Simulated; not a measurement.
# Re4Rh8, r2SCAN: a self-consistent calculation at fixed positions

Program: an electronic-structure code (development build), plane waves with its own PAW datasets. The cell is a known structure type with other elements put in, then strained and with its atoms displaced. It was generated, and needn't be a real material.

## Input

Lengths are in Å, energies in eV and positions fractional. Keys for the starting density, mixing and convergence are left out.

```yaml
crystal:
  lattice:
    - [-2.394874, 4.267347, -0.031369]
    - [2.356385, -0.086049, 9.023105]
    - [2.54568, 4.355255, -0.096848]
  atoms:
    - { symbol: Re, position: [0.481284, 0.996973, 0.778967] }
    - { symbol: Re, position: [0.746912, 0.503916, 0.500359] }
    - { symbol: Re, position: [0.526784, 0.00672, 0.231243] }
    - { symbol: Re, position: [0.22258, 0.492776, 0.520523] }
    - { symbol: Rh, position: [0.04184, 0.086683, 0.249281] }
    - { symbol: Rh, position: [0.225943, 0.425034, 0.024818] }
    - { symbol: Rh, position: [0.966256, 0.923049, 0.75618] }
    - { symbol: Rh, position: [0.810838, 0.588357, 0.945031] }
    - { symbol: Rh, position: [0.46693, 0.243844, 0.462851] }
    - { symbol: Rh, position: [0.798258, 0.250962, 0.787461] }
    - { symbol: Rh, position: [0.537065, 0.748517, 0.532065] }
    - { symbol: Rh, position: [0.215735, 0.74736, 0.20777] }
kpoints:
  mp_grid: { grid: [5, 2, 4], shift: [0.0, 0.5, 0.0] }
magnetization:
  spin_polarized: false
scf:
  occupations: { method: fermi_dirac, width: 0.0811 }
  lower_state_search: "off"
hamiltonian:
  pseudopotentials: { kind: paw }
  xc: r2scan
basis:
  ecutwfc: 500
```

## Result

- Free energy: -94840.7239 eV per cell, -7903.3937 eV per atom (its zero depends on the PAW datasets)
- Energy extrapolated to zero smearing: -94840.5836 eV per cell
- Valence electrons: 196
- k-points at the start of the run: 20
- Spin: not polarised

Electrons near each atom are the smooth valence density's integral over a sphere (radii in Å: Re 1.40, Rh 1.40). The spheres may overlap, only waves up to 11 Å⁻¹ are summed, and the values aren't ionic charges.

| Atom | Electrons |
|---|---|
| Re 1 | 14.03 |
| Re 2 | 14.09 |
| Re 3 | 14.04 |
| Re 4 | 14.12 |
| Rh 5 | 16.37 |
| Rh 6 | 16.34 |
| Rh 7 | 16.39 |
| Rh 8 | 16.31 |
| Rh 9 | 16.24 |
| Rh 10 | 16.27 |
| Rh 11 | 16.22 |
| Rh 12 | 16.20 |

Long-wave Fourier components of the smooth valence density, as its integral over the cell times exp(-iG·r), in electrons:

| h k l | d, Å | Re | Im |
|---|---|---|---|
| 0 1 0 | 9.051 | 0.11 | -0.28 |
| 0 2 0 | 4.525 | 18.5 | -3.72 |
| 1 0 1 | 4.308 | -4.90 | 0.99 |
| 0 0 1 | 4.264 | -11.6 | 3.45 |
| 0 1 1 | 4.194 | 5.61 | -1.81 |
| 1 0 0 | 4.117 | -6.01 | -0.73 |
| 1 -1 0 | 4.104 | -10.5 | 0.93 |
| 1 -1 1 | 3.934 | -4.31 | 0.84 |
| 1 1 1 | 3.847 | -4.46 | 2.04 |
| 0 1 -1 | 3.591 | -1.13 | 4.07 |
| 1 1 0 | 3.471 | -2.30 | 1.16 |
| 0 2 1 | 3.469 | -3.40 | 3.85 |
| 1 -2 0 | 3.447 | -0.36 | 0.05 |
| 1 -2 1 | 3.166 | -3.68 | -0.71 |

This state isn't known to be the ground state.
